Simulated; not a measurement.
# GdAl2Ca2, a composed functional: a self-consistent calculation at fixed positions

Program: an electronic-structure code (development build), plane waves with its own PAW datasets. The cell is a known structure type with other elements put in, at an estimated volume. It was generated, and needn't be a real material.

## Input

Lengths are in Å, energies in eV and positions fractional. Keys for the starting density, mixing and convergence are left out.

```yaml
crystal:
  lattice:
    - [4.504219, 0.0, 0.0]
    - [-2.252109, 3.900769, 0.0]
    - [0.0, 0.0, 7.206535]
  atoms:
    - { symbol: Gd, position: [0.0, 0.0, 0.0] }
    - { symbol: Al, position: [0.3333, 0.6667, 0.6418] }
    - { symbol: Al, position: [0.6667, 0.3333, 0.3582] }
    - { symbol: Ca, position: [0.3333, 0.6667, 0.2643] }
    - { symbol: Ca, position: [0.6667, 0.3333, 0.7357] }
kpoints:
  mp_grid: { grid: [3, 3, 2], shift: [0, 0, 0] }
magnetization:
  spin_polarized: false
scf:
  occupations: { method: fermi_dirac }
hamiltonian:
  pseudopotentials: { kind: paw }
  xc: { preset: r2scan0, exx: 0.395 }
basis:
  ecutwfc: 500
```

## Result

The hybrid ran on the mesh above. Its free energy and density were then corrected to a 5×5×3 mesh, by adding the change that an r2SCAN run showed between the two meshes.

- Free energy: -14050.2588 eV per cell, -2810.0518 eV per atom (its zero depends on the PAW datasets)
- Valence electrons: 44
- Spin: not polarised

Electrons near each atom are the smooth valence density's integral over a sphere (radii in Å: Gd 1.40, Al 1.40, Ca 1.40). The spheres may overlap, only waves up to 11 Å⁻¹ are summed, and the values aren't ionic charges.

| Atom | Electrons |
|---|---|
| Gd 1 | 15.96 |
| Al 2 | 2.08 |
| Al 3 | 2.08 |
| Ca 4 | 8.70 |
| Ca 5 | 8.70 |

Long-wave Fourier components of the smooth valence density, as its integral over the cell times exp(-iG·r), in electrons:

| h k l | d, Å | Re | Im |
|---|---|---|---|
| 0 0 1 | 7.207 | 11.3 | 0.00 |
| 0 1 0 | 3.901 | 4.93 | 0.00 |
| 1 0 0 | 3.901 | 4.95 | 0.00 |
| 1 -1 0 | 3.901 | 4.92 | 0.00 |
| 0 0 2 | 3.603 | -0.78 | 0.00 |
| 0 1 1 | 3.430 | 22.2 | 0.00 |
| 0 1 -1 | 3.430 | 3.23 | 0.00 |
| 1 0 1 | 3.430 | 3.26 | 0.00 |
| 1 0 -1 | 3.430 | 22.1 | 0.00 |
| 1 -1 1 | 3.430 | 22.2 | 0.00 |
| 1 -1 -1 | 3.430 | 3.23 | 0.00 |
| 0 1 2 | 2.647 | 13.1 | 0.00 |
| 0 1 -2 | 2.647 | 15.8 | 0.00 |
| 1 0 2 | 2.647 | 15.8 | 0.00 |

This state isn't known to be the ground state.
